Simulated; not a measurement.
# Tb2Co2AlC, PBE: a self-consistent calculation at fixed positions

Program: an electronic-structure code (development build), plane waves with its own PAW datasets. The cell is a known structure type with other elements put in, then strained and with its atoms displaced. It was generated, and needn't be a real material.

## Input

Lengths are in Å, energies in eV and positions fractional. Keys for the starting density, mixing and convergence are left out.

```yaml
crystal:
  lattice:
    - [-2.05622, 2.905693, 4.305127]
    - [4.021218, 0.033648, -0.064621]
    - [2.105404, 2.910918, -4.286005]
  atoms:
    - { symbol: Tb, position: [0.192352, 0.707319, 0.795064] }
    - { symbol: Tb, position: [0.822975, 0.315716, 0.1883] }
    - { symbol: Co, position: [0.26529, 0.946048, 0.308914] }
    - { symbol: Co, position: [0.695344, 0.048613, 0.674809] }
    - { symbol: Al, position: [0.476408, 0.467286, 0.509038] }
    - { symbol: C, position: [0.014198, 0.034317, 0.00895] }
kpoints:
  mp_grid: { grid: [4, 5, 4], shift: [0.5, 0.0, 0.5] }
magnetization:
  spin_polarized: true
scf:
  occupations: { method: fermi_dirac, width: 0.0897 }
hamiltonian:
  pseudopotentials: { kind: paw }
  xc: pbe
basis:
  ecutwfc: 420
```

## Result

- Free energy: -30929.6434 eV per cell, -5154.9406 eV per atom (its zero depends on the PAW datasets)
- Energy extrapolated to zero smearing: -30929.4579 eV per cell
- Valence electrons: 79
- k-points at the start of the run: 40
- Spin: collinear
- Total spin moment of the cell: about 11.8 μB

Electrons near each atom are the smooth valence density's integral over a sphere (radii in Å: Tb 1.40, Co 1.39, Al 1.40, C 1.06). The spheres may overlap, only waves up to 11 Å⁻¹ are summed, and the values aren't ionic charges. The spin moments are the program's own, from other spheres that don't overlap.

| Atom | Electrons | Spin moment, μB |
|---|---|---|
| Tb 1 | 16.84 | 5.81 |
| Tb 2 | 16.81 | 5.82 |
| Co 3 | 17.75 | -0.04 |
| Co 4 | 17.25 | -0.05 |
| Al 5 | 2.68 | -0.01 |
| C 6 | 4.12 | -0.02 |

Long-wave Fourier components of the smooth valence density, as its integral over the cell times exp(-iG·r), in electrons:

| h k l | d, Å | Re | Im |
|---|---|---|---|
| 1 0 0 | 4.820 | 7.23 | -1.94 |
| 0 0 1 | 4.788 | -0.77 | -0.18 |
| 1 0 -1 | 4.261 | 12.0 | 4.42 |
| 1 -1 -1 | 3.682 | 18.8 | 2.38 |
| 0 1 0 | 3.590 | 19.1 | 0.24 |
| 0 1 1 | 3.333 | -24.2 | -0.28 |
| 1 -1 0 | 3.280 | -34.9 | -1.80 |
| 1 0 1 | 2.908 | 5.60 | -3.72 |
| 1 -1 -2 | 2.655 | 10.6 | -0.78 |
| 2 -1 -1 | 2.639 | 8.71 | -2.26 |
| 1 1 0 | 2.597 | 19.3 | -1.94 |
| 0 1 -1 | 2.562 | 2.12 | -1.68 |
| 2 0 -1 | 2.560 | -16.9 | 2.36 |
| 1 0 -2 | 2.546 | -29.1 | 2.37 |

This state isn't known to be the ground state. An open f shell has many self-consistent states, and a run often ends in a higher one.
